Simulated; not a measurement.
# SeO2Yb2, PBE with spin-orbit coupling: a self-consistent calculation at fixed positions

Program: an electronic-structure code (development build), plane waves with its own PAW datasets. The cell matches entry 2310838 of the Crystallography Open Database, at 0.971 times its volume per atom.

## Input

Lengths are in Å, energies in eV and positions fractional. Keys for the starting density, mixing and convergence are left out.

```yaml
crystal:
  lattice:
    - [1.862162, 3.225357, 0.0]
    - [-1.862162, 3.225357, 0.0]
    - [0.0, 0.0, 6.631692]
  atoms:
    - { symbol: Se, position: [0.0, 0.0, 0.0] }
    - { symbol: O, position: [0.3333, 0.3334, 0.62] }
    - { symbol: O, position: [0.6667, 0.6666, 0.38] }
    - { symbol: Yb, position: [0.3333, 0.3334, 0.29], spin: 1, spin_axis: [0.0, 0.0, 1.0] }
    - { symbol: Yb, position: [0.6667, 0.6666, 0.71], spin: 1, spin_axis: [0.0, 0.0, 1.0] }
kpoints:
  mp_grid: { grid: [6, 6, 3], shift: [0.0, 0.0, 0.5] }
magnetization:
  noncollinear: true
  spin_orbit: true
scf:
  occupations: { method: fermi_dirac }
hamiltonian:
  pseudopotentials: { kind: paw_fr }
  xc: pbe
basis:
  ecutwfc: 420
```

## Result

- Free energy: -34234.2656 eV per cell, -6846.8531 eV per atom (its zero depends on the PAW datasets)
- Energy extrapolated to zero smearing: -34234.1003 eV per cell
- Valence electrons: 76
- k-points at the start of the run: 34
- Spin: spinor wavefunctions
- Total spin moment of the cell: about (0.0, 0.0, 0.8) μB

Electrons near each atom are the smooth valence density's integral over a sphere (radii in Å: Se 1.40, O 0.95, Yb 1.40). The spheres may overlap, only waves up to 11 Å⁻¹ are summed, and the values aren't ionic charges. The spin moments are the program's own, under a smooth weight round each atom that overlaps its neighbours', so an atom can show some of a neighbour's spin and they needn't add up to the total.

| Atom | Electrons | Spin moment (x, y, z), μB |
|---|---|---|
| Se 1 | 15.20 | 0.00, 0.00, 0.03 |
| O 2 | 5.75 | 0.00, 0.00, 0.04 |
| O 3 | 5.75 | 0.00, 0.00, 0.04 |
| Yb 4 | 22.17 | 0.00, 0.00, 0.33 |
| Yb 5 | 22.17 | 0.00, 0.00, 0.33 |

Long-wave Fourier components of the smooth valence density, as the integral over the cell of the density times exp(-iG·r), in electrons:

| h k l | d, Å | Re | Im |
|---|---|---|---|
| 0 0 1 | 6.632 | -4.45 | 0.00 |
| 0 0 2 | 3.316 | -18.1 | 0.00 |
| 0 1 0 | 3.225 | -10.4 | 0.00 |
| 1 0 0 | 3.225 | -10.4 | 0.00 |
| 1 1 0 | 3.225 | -10.4 | 0.00 |
| 0 1 1 | 2.901 | -3.60 | 0.00 |
| 0 1 -1 | 2.901 | 39.5 | 0.00 |
| 1 0 1 | 2.901 | -3.62 | 0.00 |
| 1 0 -1 | 2.901 | 39.5 | 0.00 |
| 1 1 1 | 2.901 | 39.5 | 0.00 |
| 1 1 -1 | 2.901 | -3.62 | 0.00 |
| 0 1 2 | 2.312 | 25.6 | 0.00 |
| 0 1 -2 | 2.312 | 15.6 | 0.00 |
| 1 0 2 | 2.312 | 25.6 | 0.00 |

This state isn't known to be the ground state.
